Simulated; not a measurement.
# Ru2As4, PBE with spin-orbit coupling: a self-consistent calculation at fixed positions

Program: an electronic-structure code (development build), plane waves with its own PAW datasets. The cell is a crystal's, with a point defect. It was generated, and needn't be a real material.

## Input

Lengths are in Å, energies in eV and positions fractional. Keys for the starting density, mixing and convergence are left out.

```yaml
crystal:
  lattice:
    - [5.447257, 0.000831, 0.00045]
    - [0.000946, 6.206708, -0.000171]
    - [0.000246, -8.2e-05, 2.981614]
  atoms:
    - { symbol: Ru, position: [0.001133, 0.000124, 0.001612] }
    - { symbol: As, position: [0.510426, 0.491566, 0.488871] }
    - { symbol: As, position: [0.177493, 0.362714, 0.99638] }
    - { symbol: As, position: [0.825991, 0.632036, 0.003015] }
    - { symbol: Ru, position: [0.673024, 0.130364, 0.504788] }
    - { symbol: As, position: [0.317774, 0.865655, 0.498772] }
kpoints:
  mp_grid: { grid: [4, 3, 6], shift: [0.5, 0.5, 0.0] }
magnetization:
  noncollinear: true
  spin_orbit: true
scf:
  occupations: { method: cold, width: 0.0479 }
hamiltonian:
  pseudopotentials: { kind: paw_fr }
  xc: pbe
basis:
  ecutwfc: 420
```

## Result

- Free energy: -31182.4518 eV per cell, -5197.0753 eV per atom (its zero depends on the PAW datasets)
- Energy extrapolated to zero smearing: -31182.4515 eV per cell
- Valence electrons: 92
- k-points at the start of the run: 36
- Spin: spinor wavefunctions, with every site's spin moment under 0.01 μB

Electrons near each atom are the smooth valence density's integral over a sphere (radii in Å: Ru 1.40, As 1.40). The spheres may overlap, only waves up to 11 Å⁻¹ are summed, and the values aren't ionic charges.

| Atom | Electrons |
|---|---|
| Ru 1 | 15.54 |
| As 2 | 14.55 |
| As 3 | 14.22 |
| As 4 | 14.26 |
| Ru 5 | 15.23 |
| As 6 | 14.27 |

Long-wave Fourier components of the smooth valence density, as its integral over the cell times exp(-iG·r), in electrons:

| h k l | d, Å | Re | Im |
|---|---|---|---|
| 0 1 0 | 6.207 | 1.46 | -1.28 |
| 1 0 0 | 5.447 | 0.61 | 0.81 |
| 1 1 0 | 4.095 | 9.73 | 0.20 |
| 1 -1 0 | 4.093 | 9.60 | -2.06 |
| 0 2 0 | 3.103 | 15.8 | 1.27 |
| 0 0 1 | 2.982 | 0.09 | -0.55 |
| 2 0 0 | 2.724 | -4.25 | -1.38 |
| 1 2 0 | 2.697 | 31.5 | 0.54 |
| 1 -2 0 | 2.696 | -33.3 | 2.55 |
| 0 1 -1 | 2.688 | -6.93 | -1.01 |
| 0 1 1 | 2.688 | -5.94 | 0.33 |
| 1 0 1 | 2.616 | 33.4 | 0.60 |
| 1 0 -1 | 2.615 | 33.2 | -0.35 |
| 2 1 0 | 2.494 | -21.1 | -0.53 |

This state isn't known to be the ground state.
